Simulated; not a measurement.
# Ag2Te4Ga2, a composed functional: a self-consistent calculation at fixed positions

Program: an electronic-structure code (development build), plane waves with its own PAW datasets. The cell is a slab in vacuum. It was generated, and needn't be a real material.

## Input

Lengths are in Å, energies in eV and positions fractional. Keys for the starting density, mixing and convergence are left out.

```yaml
crystal:
  lattice:
    - [6.074552, 0.0, 0.0]
    - [-0.056202, 6.080339, 0.0]
    - [0.0, 0.0, 22.00620557]
  atoms:
    - { symbol: Ag, position: [0.074939, 0.956436, 0.38625469] }
    - { symbol: Ag, position: [0.039064, 0.456625, 0.5271899] }
    - { symbol: Te, position: [0.802722, 0.808895, 0.61374532] }
    - { symbol: Te, position: [0.812119, 0.224739, 0.46083646] }
    - { symbol: Te, position: [0.288821, 0.2534, 0.60224896] }
    - { symbol: Te, position: [0.32011, 0.716652, 0.46748841] }
    - { symbol: Ga, position: [0.581374, 0.43369, 0.40978589] }
    - { symbol: Ga, position: [0.521092, 0.909525, 0.51695283] }
kpoints:
  mp_grid: { grid: [3, 3, 1], shift: [0.5, 0.5, 0.0] }
magnetization:
  spin_polarized: false
scf:
  occupations: { method: methfessel_paxton, width: 0.2403 }
  lower_state_search: "off"
hamiltonian:
  pseudopotentials: { kind: paw }
  xc: { exchange: r2scan, correlation: pbe }
efield:
  axis: 3
  dipole_correction: true
basis:
  ecutwfc: 500
```

## Result

- Free energy: -50756.3662 eV per cell, -6344.5458 eV per atom (its zero depends on the PAW datasets)
- Energy extrapolated to zero smearing: -50756.3531 eV per cell
- Valence electrons: 128
- k-points at the start of the run: 5
- Spin: not polarised

Electrons near each atom are the smooth valence density's integral over a sphere (radii in Å: Ag 1.40, Te 1.40, Ga 1.40). The spheres may overlap, only waves up to 11 Å⁻¹ are summed, and the values aren't ionic charges.

| Atom | Electrons |
|---|---|
| Ag 1 | 17.90 |
| Ag 2 | 18.24 |
| Te 3 | 13.89 |
| Te 4 | 14.43 |
| Te 5 | 13.97 |
| Te 6 | 14.64 |
| Ga 7 | 12.15 |
| Ga 8 | 12.47 |

Long-wave Fourier components of the smooth valence density, as its integral over the cell times exp(-iG·r), in electrons:

| h k l | d, Å | Re | Im |
|---|---|---|---|
| 0 0 1 | 22.006 | -112 | -1.81 |
| 0 0 2 | 11.003 | 71.2 | 4.12 |
| 0 0 3 | 7.335 | -25.1 | -6.56 |
| 0 1 0 | 6.080 | 3.02 | 0.38 |
| 1 0 0 | 6.074 | 10.3 | -4.64 |
| 0 1 1 | 5.861 | 0.06 | -3.25 |
| 0 1 -1 | 5.861 | 0.39 | 3.64 |
| 1 0 1 | 5.855 | -8.97 | 2.32 |
| 1 0 -1 | 5.855 | -6.27 | 6.14 |
| 0 0 4 | 5.502 | -7.66 | 7.96 |
| 0 1 2 | 5.322 | -7.66 | 3.80 |
| 0 1 -2 | 5.322 | -7.85 | -6.13 |
| 1 0 2 | 5.318 | 1.56 | -1.68 |
| 1 0 -2 | 5.318 | 0.80 | -4.58 |

This state isn't known to be the ground state.
